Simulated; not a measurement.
# SrCd2Si2, a composed functional: a self-consistent calculation at fixed positions

Program: an electronic-structure code (development build), plane waves with its own PAW datasets. The cell is a known structure type with other elements put in, then strained and with its atoms displaced. It was generated, and needn't be a real material.

## Input

Lengths are in Å, energies in eV and positions fractional. Keys for the starting density, mixing and convergence are left out.

```yaml
crystal:
  lattice:
    - [2.207573, 3.786619, 0.016604]
    - [-2.169877, 3.764855, 0.028665]
    - [-0.020034, 0.043414, 7.297063]
  atoms:
    - { symbol: Sr, position: [0.881153, 0.142324, 0.055699] }
    - { symbol: Cd, position: [0.386465, 0.260542, 0.578378] }
    - { symbol: Cd, position: [0.703041, 0.688327, 0.395003] }
    - { symbol: Si, position: [0.41304, 0.299856, 0.26952] }
    - { symbol: Si, position: [0.751961, 0.652892, 0.797779] }
kpoints:
  mp_grid: { grid: [5, 5, 3], shift: [0.5, 0.0, 0.0] }
magnetization:
  spin_polarized: false
scf:
  occupations: { method: gaussian, width: 0.0325 }
  lower_state_search: "off"
hamiltonian:
  pseudopotentials: { kind: paw }
  xc:
    exchange: { pbe: { weight: 1.0, kappa: 0.596, mu: 0.1469 } }
    correlation: pbesol
basis:
  ecutwfc: 420
```

## Result

- Free energy: -21154.2991 eV per cell, -4230.8598 eV per atom (its zero depends on the PAW datasets)
- Energy extrapolated to zero smearing: -21154.2978 eV per cell
- Valence electrons: 58
- k-points at the start of the run: 38
- Spin: not polarised

Electrons near each atom are the smooth valence density's integral over a sphere (radii in Å: Sr 1.40, Cd 1.40, Si 1.40). The spheres may overlap, only waves up to 11 Å⁻¹ are summed, and the values aren't ionic charges.

| Atom | Electrons |
|---|---|
| Sr 1 | 8.30 |
| Cd 2 | 18.99 |
| Cd 3 | 18.97 |
| Si 4 | 3.69 |
| Si 5 | 2.99 |

Long-wave Fourier components of the smooth valence density, as its integral over the cell times exp(-iG·r), in electrons:

| h k l | d, Å | Re | Im |
|---|---|---|---|
| 0 0 1 | 7.297 | -22.4 | -5.66 |
| 1 0 0 | 3.804 | -13.4 | 9.54 |
| 1 1 0 | 3.775 | -17.2 | 2.50 |
| 0 1 0 | 3.771 | -4.72 | -6.02 |
| 0 0 2 | 3.648 | 13.4 | -0.29 |
| 1 0 1 | 3.374 | 28.8 | -1.28 |
| 1 0 -1 | 3.371 | 4.62 | 3.86 |
| 1 1 1 | 3.370 | 12.0 | -3.86 |
| 0 1 1 | 3.365 | 19.1 | 0.24 |
| 1 1 -1 | 3.337 | 30.0 | -4.29 |
| 0 1 -1 | 3.335 | -3.14 | -2.70 |
| 1 1 2 | 2.639 | 12.3 | -3.21 |
| 0 1 2 | 2.636 | -22.4 | -11.7 |
| 1 0 2 | 2.634 | -19.7 | 2.55 |

This state isn't known to be the ground state.
